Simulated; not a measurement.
# Rb5Pd, r2SCAN: a self-consistent calculation at fixed positions

Program: an electronic-structure code (development build), plane waves with its own PAW datasets. The cell is a known structure type with other elements put in, at an estimated volume. It was generated, and needn't be a real material.

## Input

Lengths are in Å, energies in eV and positions fractional. Keys for the starting density, mixing and convergence are left out.

```yaml
crystal:
  lattice:
    - [0.0, 4.890524, 4.890524]
    - [4.890524, 0.0, 4.890524]
    - [4.890524, 4.890524, 0.0]
  atoms:
    - { symbol: Rb, position: [0.625, 0.625, 0.625] }
    - { symbol: Rb, position: [0.125, 0.625, 0.625] }
    - { symbol: Rb, position: [0.625, 0.625, 0.125] }
    - { symbol: Rb, position: [0.625, 0.125, 0.625] }
    - { symbol: Pd, position: [0.0, 0.0, 0.0] }
    - { symbol: Rb, position: [0.25, 0.25, 0.25] }
kpoints:
  mp_grid: { grid: [3, 3, 3], shift: [0.0, 0.0, 0.0] }
magnetization:
  spin_polarized: false
scf:
  occupations: { method: fermi_dirac, width: 0.0114 }
  lower_state_search: "off"
hamiltonian:
  pseudopotentials: { kind: paw }
  xc: r2scan
basis:
  ecutwfc: 500
```

## Result

- Free energy: -23371.5765 eV per cell, -3895.2627 eV per atom (its zero depends on the PAW datasets)
- Energy extrapolated to zero smearing: -23371.5748 eV per cell
- Valence electrons: 63
- k-points at the start of the run: 4
- Spin: not polarised

Electrons near each atom are the smooth valence density's integral over a sphere (radii in Å: Rb 1.40, Pd 1.40). The spheres may overlap, only waves up to 11 Å⁻¹ are summed, and the values aren't ionic charges.

| Atom | Electrons |
|---|---|
| Rb 1 | 7.51 |
| Rb 2 | 7.51 |
| Rb 3 | 7.51 |
| Rb 4 | 7.51 |
| Pd 5 | 17.02 |
| Rb 6 | 7.47 |

Long-wave Fourier components of the smooth valence density, as its integral over the cell times exp(-iG·r), in electrons:

| h k l | d, Å | Re | Im |
|---|---|---|---|
| 0 0 1 | 5.647 | 6.51 | 2.79 |
| 0 1 0 | 5.647 | 6.51 | 2.79 |
| 1 0 0 | 5.647 | 6.51 | 2.79 |
| 1 1 1 | 5.647 | 6.51 | -2.79 |
| 0 1 1 | 4.891 | 9.07 | 0.00 |
| 1 0 1 | 4.891 | 9.07 | 0.00 |
| 1 1 0 | 4.891 | 9.07 | 0.00 |
| 0 1 -1 | 3.458 | 17.8 | 0.00 |
| 1 0 -1 | 3.458 | 17.8 | 0.00 |
| 1 1 2 | 3.458 | 17.8 | 0.00 |
| 1 2 1 | 3.458 | 17.8 | 0.00 |
| 1 -1 0 | 3.458 | 17.8 | 0.00 |
| 2 1 1 | 3.458 | 17.8 | 0.00 |
| 0 1 2 | 2.949 | 17.1 | 9.76 |

This state isn't known to be the ground state.
